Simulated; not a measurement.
# ThCl6Cs2, B3LYP: a self-consistent calculation at fixed positions

Program: an electronic-structure code (development build), plane waves with its own PAW datasets. The cell matches entry 2310668 of the Crystallography Open Database, at 1.042 times its volume per atom.

## Input

Lengths are in Å, energies in eV and positions fractional. Keys for the starting density, mixing and convergence are left out.

```yaml
crystal:
  lattice:
    - [7.719479, 0.0, 0.0]
    - [-3.85974, 6.685268, 0.0]
    - [0.0, 0.0, 6.121647]
  atoms:
    - { symbol: Th, position: [0.0, 0.0, 0.0] }
    - { symbol: Cl, position: [0.178, 0.822, 0.256] }
    - { symbol: Cl, position: [0.178, 0.356, 0.256] }
    - { symbol: Cl, position: [0.644, 0.822, 0.256] }
    - { symbol: Cl, position: [0.822, 0.178, 0.744] }
    - { symbol: Cl, position: [0.356, 0.178, 0.744] }
    - { symbol: Cl, position: [0.822, 0.644, 0.744] }
    - { symbol: Cs, position: [0.3333, 0.6667, 0.75] }
    - { symbol: Cs, position: [0.6667, 0.3333, 0.25] }
kpoints:
  mp_grid: { grid: [2, 2, 2], shift: [0, 0, 0] }
magnetization:
  spin_polarized: false
scf:
  occupations: { method: fermi_dirac }
hamiltonian:
  pseudopotentials: { kind: paw }
  xc: b3lyp
basis:
  ecutwfc: 420
```

## Result

The hybrid ran on the mesh above. Its free energy and density were then corrected to a 3×3×3 mesh, by adding the change that a BLYP run showed between the two meshes.

- Free energy: -31150.4111 eV per cell, -3461.1568 eV per atom (its zero depends on the PAW datasets)
- Valence electrons: 72
- k-points at the start of the run: 6
- Spin: not polarised

Electrons near each atom are the smooth valence density's integral over a sphere (radii in Å: Th 1.40, Cl 1.28, Cs 1.40). The spheres may overlap, only waves up to 11 Å⁻¹ are summed, and the values aren't ionic charges.

| Atom | Electrons |
|---|---|
| Th 1 | 8.25 |
| Cl 2 | 6.21 |
| Cl 3 | 6.21 |
| Cl 4 | 6.21 |
| Cl 5 | 6.21 |
| Cl 6 | 6.21 |
| Cl 7 | 6.21 |
| Cs 8 | 6.67 |
| Cs 9 | 6.67 |

Long-wave Fourier components of the smooth valence density, as its integral over the cell times exp(-iG·r), in electrons:

| h k l | d, Å | Re | Im |
|---|---|---|---|
| 1 0 0 | 6.685 | 5.20 | 0.00 |
| 0 1 0 | 6.685 | 5.20 | 0.00 |
| 1 -1 0 | 6.685 | 5.19 | 0.00 |
| 0 0 1 | 6.122 | 7.11 | 0.00 |
| 1 0 1 | 4.515 | 4.98 | 0.00 |
| 1 0 -1 | 4.515 | 7.98 | 0.00 |
| 0 1 1 | 4.515 | 7.98 | 0.00 |
| 0 1 -1 | 4.515 | 4.98 | 0.00 |
| 1 -1 1 | 4.515 | 7.99 | 0.00 |
| 1 -1 -1 | 4.515 | 4.98 | 0.00 |
| 1 1 0 | 3.860 | 5.43 | 0.00 |
| 2 -1 0 | 3.860 | 5.43 | 0.00 |
| 1 -2 0 | 3.860 | 5.43 | 0.00 |
| 2 0 0 | 3.343 | -11.1 | 0.00 |

This state isn't known to be the ground state.
